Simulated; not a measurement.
# Yb4Ge4Ir2, PBE: a self-consistent calculation at fixed positions

Program: an electronic-structure code (development build), plane waves with its own PAW datasets. The cell matches entry 1537049 of the Crystallography Open Database, at 1.008 times its volume per atom.

## Input

Lengths are in Å, energies in eV and positions fractional. Keys for the starting density, mixing and convergence are left out.

```yaml
crystal:
  lattice:
    - [0.0, 4.239973, 0.0]
    - [5.150043, -2.119987, 0.0]
    - [-0.607195, 2.119987, -9.056054]
  atoms:
    - { symbol: Yb, position: [0.189, 0.26226, 0.88426] }
    - { symbol: Yb, position: [0.811, 0.73774, 0.11574] }
    - { symbol: Ge, position: [0.35428, 0.26256, 0.554] }
    - { symbol: Ge, position: [0.64572, 0.73744, 0.446] }
    - { symbol: Ge, position: [0.4773, 0.8403, 0.8857] }
    - { symbol: Ge, position: [0.5227, 0.1597, 0.1143] }
    - { symbol: Ir, position: [0.27258, 0.88199, 0.33683] }
    - { symbol: Ir, position: [0.72742, 0.11801, 0.66317] }
    - { symbol: Yb, position: [0.00833, 0.68697, 0.67031] }
    - { symbol: Yb, position: [0.99167, 0.31303, 0.32969] }
kpoints:
  mp_grid: { grid: [5, 4, 2], shift: [0.0, 0.5, 0.5] }
magnetization:
  spin_polarized: false
scf:
  occupations: { method: fermi_dirac }
  lower_state_search: "off"
hamiltonian:
  pseudopotentials: { kind: paw }
  xc: pbe
basis:
  ecutwfc: 420
```

## Result

- Free energy: -96238.1050 eV per cell, -9623.8105 eV per atom (its zero depends on the PAW datasets)
- Energy extrapolated to zero smearing: -96237.8374 eV per cell
- Valence electrons: 186
- k-points at the start of the run: 20
- Spin: not polarised

Electrons near each atom are the smooth valence density's integral over a sphere (radii in Å: Yb 1.40, Ge 1.40, Ir 1.40). The spheres may overlap, only waves up to 11 Å⁻¹ are summed, and the values aren't ionic charges.

| Atom | Electrons |
|---|---|
| Yb 1 | 22.10 |
| Yb 2 | 22.10 |
| Ge 3 | 13.27 |
| Ge 4 | 13.27 |
| Ge 5 | 13.21 |
| Ge 6 | 13.21 |
| Ir 7 | 16.15 |
| Ir 8 | 16.15 |
| Yb 9 | 22.15 |
| Yb 10 | 22.15 |

Long-wave Fourier components of the smooth valence density, as its integral over the cell times exp(-iG·r), in electrons:

| h k l | d, Å | Re | Im |
|---|---|---|---|
| 0 0 1 | 9.056 | -9.45 | 0.00 |
| 0 1 0 | 5.138 | 12.9 | 0.00 |
| 0 1 -1 | 4.603 | 1.64 | 0.00 |
| 0 0 2 | 4.528 | -7.93 | 0.00 |
| 0 1 1 | 4.346 | 10.3 | 0.00 |
| 1 0 0 | 3.851 | 12.7 | 0.00 |
| 1 -1 1 | 3.851 | 12.7 | 0.00 |
| 1 0 1 | 3.811 | 2.37 | 0.00 |
| 1 -1 0 | 3.811 | 2.37 | 0.00 |
| 0 1 -2 | 3.516 | -19.1 | 0.00 |
| 1 -1 2 | 3.326 | -20.7 | 0.00 |
| 1 0 -1 | 3.326 | -20.7 | 0.00 |
| 0 1 2 | 3.290 | 17.9 | 0.00 |
| 1 0 2 | 3.250 | 13.9 | 0.00 |

This state isn't known to be the ground state.
